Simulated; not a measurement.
# Ag4Ir4, revPBE with spin-orbit coupling: a self-consistent calculation at fixed positions

Program: an electronic-structure code (development build), plane waves with its own PAW datasets. The cell is a known structure type with other elements put in, at an estimated volume. It was generated, and needn't be a real material.

## Input

Lengths are in Å, energies in eV and positions fractional. Keys for the starting density, mixing and convergence are left out.

```yaml
crystal:
  lattice:
    - [-7.633015, 0.0, 0.0]
    - [0.0, -3.998194, 5.520432]
    - [0.0, 3.998194, 5.520432]
  atoms:
    - { symbol: Ag, position: [0.875, 0.875, 0.875] }
    - { symbol: Ag, position: [0.625, 0.375, 0.375] }
    - { symbol: Ag, position: [0.375, 0.625, 0.625] }
    - { symbol: Ag, position: [0.125, 0.125, 0.125] }
    - { symbol: Ir, position: [0.75, 0.875, 0.375], spin: 1, spin_axis: [0.0, 0.58657, 0.8099] }
    - { symbol: Ir, position: [0.25, 0.625, 0.125], spin: -1, spin_axis: [0.0, 0.58657, 0.8099] }
    - { symbol: Ir, position: [0.25, 0.125, 0.625], spin: 1, spin_axis: [0.0, 0.58657, 0.8099] }
    - { symbol: Ir, position: [0.75, 0.375, 0.875], spin: -1, spin_axis: [0.0, 0.58657, 0.8099] }
kpoints:
  mp_grid: { grid: [3, 3, 3], shift: [0.0, 0.0, 0.0] }
magnetization:
  noncollinear: true
  spin_orbit: true
scf:
  occupations: { method: fermi_dirac }
hamiltonian:
  pseudopotentials: { kind: paw_fr }
  xc: revpbe
basis:
  ecutwfc: 420
```

## Result

- Free energy: -78278.2108 eV per cell, -9784.7764 eV per atom (its zero depends on the PAW datasets)
- Energy extrapolated to zero smearing: -78277.9568 eV per cell
- Valence electrons: 144
- k-points at the start of the run: 27 (the crystal's symmetry wasn't imposed)
- Spin: spinor wavefunctions
- Total spin moment of the cell: about (6.2, 0.0, 0.0) μB

Electrons near each atom are the smooth valence density's integral over a sphere (radii in Å: Ag 1.40, Ir 1.40). The spheres may overlap, only waves up to 11 Å⁻¹ are summed, and the values aren't ionic charges. The spin moments are the program's own, under a smooth weight round each atom that overlaps its neighbours', so an atom can show some of a neighbour's spin and they needn't add up to the total.

| Atom | Electrons | Spin moment (x, y, z), μB |
|---|---|---|
| Ag 1 | 17.71 | 0.00, 0.00, 0.00 |
| Ag 2 | 17.71 | 0.00, 0.00, 0.00 |
| Ag 3 | 17.71 | 0.00, 0.00, 0.00 |
| Ag 4 | 17.71 | 0.00, 0.00, 0.00 |
| Ir 5 | 15.24 | 1.13, -0.27, 0.00 |
| Ir 6 | 15.24 | 1.13, 0.27, 0.01 |
| Ir 7 | 15.24 | 1.13, -0.27, 0.00 |
| Ir 8 | 15.24 | 1.13, 0.27, 0.01 |

Long-wave Fourier components of the smooth valence density, as its integral over the cell times exp(-iG·r), in electrons:

| h k l | d, Å | Re | Im |
|---|---|---|---|
| 1 0 1 | 4.938 | 32.2 | 0.00 |
| 1 0 -1 | 4.938 | 32.2 | 0.00 |
| 1 1 0 | 4.938 | 32.2 | 0.00 |
| 1 -1 0 | 4.938 | 32.2 | 0.00 |
| 1 1 1 | 4.473 | 8.45 | 0.00 |
| 1 -1 -1 | 4.473 | -8.45 | 0.00 |
| 0 1 -1 | 3.998 | 10.2 | 0.00 |
| 2 0 0 | 3.817 | -47.9 | 0.00 |
| 2 0 1 | 3.288 | -37.9 | 0.00 |
| 2 0 -1 | 3.288 | 37.9 | 0.00 |
| 2 1 0 | 3.288 | -37.9 | 0.00 |
| 2 -1 0 | 3.288 | 37.9 | 0.00 |
| 0 0 2 | 3.238 | 0.06 | 0.00 |
| 0 2 0 | 3.238 | 0.06 | 0.00 |

This state isn't known to be the ground state.
